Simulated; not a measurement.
# Fe2S4, r2SCAN: a self-consistent calculation at fixed positions

Program: an electronic-structure code (development build), plane waves with its own PAW datasets. The cell is a known structure type with other elements put in, at an estimated volume. It was generated, and needn't be a real material.

## Input

Lengths are in Å, energies in eV and positions fractional. Keys for the starting density, mixing and convergence are left out.

```yaml
crystal:
  lattice:
    - [3.42223, 0.0, 0.0]
    - [0.0, 4.586267, 0.0]
    - [0.0, 0.0, 5.470782]
  atoms:
    - { symbol: Fe, position: [0.0, 0.0, 0.0], spin: 4.0 }
    - { symbol: Fe, position: [0.5, 0.5, 0.5], spin: 4.0 }
    - { symbol: S, position: [0.0, 0.21, 0.37], spin: 0.0 }
    - { symbol: S, position: [0.5, 0.29, 0.87], spin: 0.0 }
    - { symbol: S, position: [0.0, 0.79, 0.63], spin: 0.0 }
    - { symbol: S, position: [0.5, 0.71, 0.13], spin: 0.0 }
kpoints:
  mp_grid: { grid: [5, 4, 4], shift: [0.5, 0.0, 0.5] }
magnetization:
  spin_polarized: true
scf:
  occupations: { method: fermi_dirac, width: 0.0856 }
hamiltonian:
  pseudopotentials: { kind: paw }
  xc: r2scan
basis:
  ecutwfc: 500
```

## Result

- Free energy: -12597.9401 eV per cell, -2099.6567 eV per atom (its zero depends on the PAW datasets)
- Energy extrapolated to zero smearing: -12597.9398 eV per cell
- Valence electrons: 56
- k-points at the start of the run: 18
- Spin: collinear, with every site's spin moment under 0.01 μB

Electrons near each atom are the smooth valence density's integral over a sphere (radii in Å: Fe 1.40, S 1.32). The spheres may overlap, only waves up to 11 Å⁻¹ are summed, and the values aren't ionic charges.

| Atom | Electrons |
|---|---|
| Fe 1 | 16.39 |
| Fe 2 | 16.39 |
| S 3 | 5.47 |
| S 4 | 5.47 |
| S 5 | 5.47 |
| S 6 | 5.47 |

Long-wave Fourier components of the smooth valence density, as its integral over the cell times exp(-iG·r), in electrons:

| h k l | d, Å | Re | Im |
|---|---|---|---|
| 0 1 1 | 3.515 | 22.7 | 0.00 |
| 0 1 -1 | 3.515 | 22.7 | 0.00 |
| 1 0 1 | 2.901 | 15.9 | 0.00 |
| 1 0 -1 | 2.901 | 15.9 | 0.00 |
| 1 1 0 | 2.743 | 23.8 | 0.00 |
| 1 -1 0 | 2.743 | 23.8 | 0.00 |
| 0 0 2 | 2.735 | 21.1 | 0.00 |
| 1 1 1 | 2.452 | -4.63 | 0.00 |
| 1 1 -1 | 2.452 | 4.63 | 0.00 |
| 1 -1 1 | 2.452 | 4.63 | 0.00 |
| 1 -1 -1 | 2.452 | -4.63 | 0.00 |
| 0 1 2 | 2.349 | 5.75 | 0.00 |
| 0 1 -2 | 2.349 | -5.75 | 0.00 |
| 0 2 0 | 2.293 | 14.0 | 0.00 |

This state isn't known to be the ground state.
